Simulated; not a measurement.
# CsCd4As3, PBE: a self-consistent calculation at fixed positions

Program: an electronic-structure code (development build), plane waves with its own PAW datasets. The cell is disordered. It was generated, and needn't be a real material.

## Input

Lengths are in Å, energies in eV and positions fractional. Keys for the starting density, mixing and convergence are left out.

```yaml
crystal:
  lattice:
    - [5.730968, -0.028563, 1.108721]
    - [0.679313, 5.667885, 0.260936]
    - [0.334241, -0.631024, 7.019911]
  atoms:
    - { symbol: Cs, position: [0.83472, 0.21415, 0.65738] }
    - { symbol: Cd, position: [0.264537, 0.572639, 0.756325] }
    - { symbol: Cd, position: [0.489413, 0.912033, 0.389498] }
    - { symbol: Cd, position: [0.015098, 0.900464, 0.096194] }
    - { symbol: Cd, position: [0.961631, 0.407716, 0.123997] }
    - { symbol: As, position: [0.467596, 0.451673, 0.170917] }
    - { symbol: As, position: [0.563527, 0.800523, 0.93969] }
    - { symbol: As, position: [0.088874, 0.672393, 0.426382] }
kpoints:
  mp_grid: { grid: [3, 3, 3], shift: [0.0, 0.5, 0.5] }
magnetization:
  spin_polarized: false
scf:
  occupations: { method: fermi_dirac }
  lower_state_search: "off"
hamiltonian:
  pseudopotentials: { kind: paw }
  xc: pbe
basis:
  ecutwfc: 420
```

## Result

- Free energy: -53256.2099 eV per cell, -6657.0262 eV per atom (its zero depends on the PAW datasets)
- Energy extrapolated to zero smearing: -53256.1403 eV per cell
- Valence electrons: 134
- k-points at the start of the run: 14
- Spin: not polarised

Electrons near each atom are the smooth valence density's integral over a sphere (radii in Å: Cs 1.40, Cd 1.40, As 1.40). The spheres may overlap, only waves up to 11 Å⁻¹ are summed, and the values aren't ionic charges.

| Atom | Electrons |
|---|---|
| Cs 1 | 6.72 |
| Cd 2 | 18.68 |
| Cd 3 | 18.63 |
| Cd 4 | 18.71 |
| Cd 5 | 18.73 |
| As 6 | 13.84 |
| As 7 | 13.81 |
| As 8 | 13.95 |

Long-wave Fourier components of the smooth valence density, as its integral over the cell times exp(-iG·r), in electrons:

| h k l | d, Å | Re | Im |
|---|---|---|---|
| 0 0 1 | 6.841 | 17.9 | -23.9 |
| 0 1 0 | 5.659 | -14.5 | 31.7 |
| 1 0 0 | 5.622 | 4.79 | -15.2 |
| 1 0 1 | 4.975 | 17.4 | 0.75 |
| 0 1 -1 | 4.515 | -6.64 | 3.70 |
| 1 1 0 | 4.284 | 6.34 | 8.02 |
| 0 1 1 | 4.221 | -8.64 | -9.02 |
| 1 0 -1 | 3.904 | 3.04 | 15.3 |
| 1 1 1 | 3.869 | 0.15 | -1.78 |
| 1 -1 0 | 3.747 | -22.6 | 23.8 |
| 1 -1 1 | 3.616 | 4.09 | 2.98 |
| 1 1 -1 | 3.432 | 15.6 | -15.3 |
| 0 0 2 | 3.420 | 0.60 | -9.10 |
| 1 0 2 | 3.299 | 14.1 | -20.7 |

This state isn't known to be the ground state.
